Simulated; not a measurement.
# O, r2SCAN: a self-consistent calculation at fixed positions

Program: an electronic-structure code (development build), plane waves with its own PAW datasets. The system is an isolated atom, molecule or cluster in a periodic box.

## Input

Lengths are in Å, energies in eV and positions fractional. Keys for the starting density, mixing and convergence are left out.

```yaml
crystal:
  lattice:
    - [11.422572, 0.0, 0.0]
    - [0.0, 10.336371, 0.0]
    - [0.0, 0.0, 9.86662]
  atoms:
    - { symbol: O, position: [0.645169, 0.256177, 0.948314] }
kpoints:
  mp_grid: { grid: [1, 1, 1], shift: [0.0, 0.0, 0.0] }
magnetization:
  spin_polarized: false
scf:
  occupations: { method: fermi_dirac }
  lower_state_search: "off"
hamiltonian:
  pseudopotentials: { kind: paw }
  xc: r2scan
basis:
  ecutwfc: 500
```

## Result

- Free energy: -560.6442 eV per cell, -560.6442 eV per atom (its zero depends on the PAW datasets)
- Energy extrapolated to zero smearing: -560.4533 eV per cell
- Valence electrons: 6
- k-points at the start of the run: 1
- Spin: not polarised

Electrons near each atom are the smooth valence density's integral over a sphere (radii in Å: O 0.95). The spheres may overlap, only waves up to 11 Å⁻¹ are summed, and the values aren't ionic charges.

| Atom | Electrons |
|---|---|
| O 1 | 5.02 |

Long-wave Fourier components of the smooth valence density, as its integral over the cell times exp(-iG·r), in electrons:

| h k l | d, Å | Re | Im |
|---|---|---|---|
| 1 0 0 | 11.423 | -3.57 | 4.62 |
| 0 1 0 | 10.336 | -0.23 | -5.80 |
| 0 0 1 | 9.867 | 5.48 | 1.85 |
| 1 1 0 | 7.664 | 4.60 | 3.28 |
| 1 -1 0 | 7.664 | -4.33 | -3.63 |
| 1 0 1 | 7.467 | -4.69 | 3.12 |
| 1 0 -1 | 7.467 | -1.85 | 5.32 |
| 0 1 1 | 7.137 | 1.58 | -5.38 |
| 0 1 -1 | 7.137 | -1.99 | -5.24 |
| 1 1 1 | 6.053 | 3.20 | 4.42 |
| 1 1 -1 | 6.053 | 5.22 | 1.59 |
| 1 -1 1 | 6.053 | -2.85 | -4.66 |
| 1 -1 -1 | 6.053 | -5.09 | -1.99 |
| 2 0 0 | 5.711 | -1.35 | -5.22 |

This state isn't known to be the ground state.
